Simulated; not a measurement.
# In4Sr2As4, PBE: a self-consistent calculation at fixed positions

Program: an electronic-structure code (development build), plane waves with its own PAW datasets. The cell is strained, with displaced atoms. It was generated, and needn't be a real material.

## Input

Lengths are in Å, energies in eV and positions fractional. Keys for the starting density, mixing and convergence are left out.

```yaml
crystal:
  lattice:
    - [2.192988, 3.707853, -0.02087]
    - [-2.259318, 3.746149, -0.076676]
    - [0.239362, -0.241561, 18.710143]
  atoms:
    - { symbol: In, position: [0.297931, 0.34158, 0.162718] }
    - { symbol: In, position: [0.666628, 0.720842, 0.676201] }
    - { symbol: In, position: [0.215641, 0.362124, 0.31764] }
    - { symbol: In, position: [0.622751, 0.667282, 0.83476] }
    - { symbol: Sr, position: [0.959497, 0.983737, 0.001585] }
    - { symbol: Sr, position: [0.977727, 0.955018, 0.509302] }
    - { symbol: As, position: [0.349849, 0.32388, 0.615913] }
    - { symbol: As, position: [0.642679, 0.775351, 0.099702] }
    - { symbol: As, position: [0.301315, 0.349321, 0.883816] }
    - { symbol: As, position: [0.639675, 0.67854, 0.392931] }
kpoints:
  mp_grid: { grid: [5, 5, 1], shift: [0.0, 0.5, 0.0] }
magnetization:
  spin_polarized: false
scf:
  occupations: { method: fermi_dirac }
  lower_state_search: "off"
hamiltonian:
  pseudopotentials: { kind: paw }
  xc: pbe
basis:
  ecutwfc: 420
```

## Result

- Free energy: -48908.9669 eV per cell, -4890.8967 eV per atom (its zero depends on the PAW datasets)
- Energy extrapolated to zero smearing: -48908.9507 eV per cell
- Valence electrons: 132
- k-points at the start of the run: 13
- Spin: not polarised

Electrons near each atom are the smooth valence density's integral over a sphere (radii in Å: In 1.40, Sr 1.40, As 1.40). The spheres may overlap, only waves up to 11 Å⁻¹ are summed, and the values aren't ionic charges.

| Atom | Electrons |
|---|---|
| In 1 | 11.44 |
| In 2 | 11.40 |
| In 3 | 11.35 |
| In 4 | 11.45 |
| Sr 5 | 8.07 |
| Sr 6 | 8.00 |
| As 7 | 14.08 |
| As 8 | 14.19 |
| As 9 | 14.10 |
| As 10 | 13.99 |

Long-wave Fourier components of the smooth valence density, as the integral over the cell of the density times exp(-iG·r), in electrons:

| h k l | d, Å | Re | Im |
|---|---|---|---|
| 0 0 1 | 18.701 | 2.56 | 2.19 |
| 0 0 2 | 9.351 | 2.05 | -1.60 |
| 0 0 3 | 6.234 | 1.25 | -1.22 |
| 0 0 4 | 4.675 | -47.6 | -4.60 |
| 0 1 0 | 3.850 | -20.7 | 6.72 |
| 0 1 -1 | 3.797 | 3.78 | 1.32 |
| 1 0 0 | 3.793 | -25.5 | -3.40 |
| 0 1 1 | 3.745 | 1.86 | -1.70 |
| 0 0 5 | 3.740 | -6.39 | -8.26 |
| 1 1 0 | 3.726 | -38.7 | 4.48 |
| 1 0 1 | 3.723 | -4.46 | -8.11 |
| 1 0 -1 | 3.711 | 1.92 | 5.46 |
| 1 1 -1 | 3.672 | -2.40 | -2.43 |
| 1 1 1 | 3.636 | -3.80 | 7.62 |

This state isn't known to be the ground state.
